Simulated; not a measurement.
# Pd2O2, PBE +U: a self-consistent calculation at fixed positions

Program: an electronic-structure code (development build), plane waves with its own PAW datasets. The cell is a known structure type with other elements put in, at an estimated volume. It was generated, and needn't be a real material.

## Input

Lengths are in Å, energies in eV and positions fractional. Keys for the starting density, mixing and convergence are left out.

```yaml
crystal:
  lattice:
    - [4.42186017, 2.21093008, 2.21093008]
    - [2.21093008, 4.42186017, 2.21093008]
    - [2.21093008, 2.21093008, 4.42186017]
  atoms:
    - { symbol: Pd, position: [0.0, 0.0, 0.0], spin: 1.0 }
    - { symbol: Pd, position: [0.5, 0.5, 0.5], spin: 1.0 }
    - { symbol: O, position: [0.25, 0.25, 0.25] }
    - { symbol: O, position: [0.75, 0.75, 0.75] }
kpoints:
  mp_grid: { grid: [7, 7, 7], shift: [0.5, 0.5, 0.5] }
magnetization:
  spin_polarized: true
scf:
  occupations: { method: fermi_dirac, width: 0.0252 }
hamiltonian:
  pseudopotentials: { kind: paw }
  xc: pbe
  hubbard:
    sites: [{ species: Pd, l: d, u_eff: 2.12 }]
    projectors: all-electron-ortho-atomic
basis:
  ecutwfc: 420
```

## Result

- Free energy: -15073.7790 eV per cell, -3768.4448 eV per atom (its zero depends on the PAW datasets)
- Energy extrapolated to zero smearing: -15073.7790 eV per cell
- Valence electrons: 48
- k-points at the start of the run: 172 (the crystal's symmetry wasn't imposed)
- Spin: collinear
- Total spin moment of the cell: about 0.0 μB

Electrons near each atom are the smooth valence density's integral over a sphere (radii in Å: Pd 1.40, O 0.95). The spheres may overlap, only waves up to 11 Å⁻¹ are summed, and the values aren't ionic charges. The spin moments are the program's own, from other spheres that don't overlap.

| Atom | Electrons | Spin moment, μB |
|---|---|---|
| Pd 1 | 17.27 | -0.88 |
| Pd 2 | 17.27 | 0.88 |
| O 3 | 5.60 | 0.00 |
| O 4 | 5.60 | 0.00 |

Long-wave Fourier components of the smooth valence density, as the integral over the cell of the density times exp(-iG·r), in electrons:

| h k l | d, Å | Re | Im |
|---|---|---|---|
| 1 0 1 | 2.553 | 12.3 | 0.00 |
| 1 1 0 | 2.553 | 12.3 | 0.00 |
| 0 1 1 | 2.553 | 12.3 | 0.00 |
| 2 2 2 | 2.553 | 12.3 | 0.00 |
| 2 1 1 | 2.211 | 23.8 | 0.00 |
| 1 1 2 | 2.211 | 23.8 | 0.00 |
| 1 2 1 | 2.211 | 23.8 | 0.00 |
| 0 1 -1 | 1.563 | 13.3 | 0.00 |
| 1 0 -1 | 1.563 | 13.3 | 0.00 |
| 1 -1 0 | 1.563 | 13.3 | 0.00 |
| 3 3 2 | 1.563 | 13.3 | 0.00 |
| 3 2 3 | 1.563 | 13.3 | 0.00 |
| 2 3 3 | 1.563 | 13.3 | 0.00 |
| 2 0 0 | 1.333 | 3.37 | 0.00 |

This state isn't known to be the ground state.
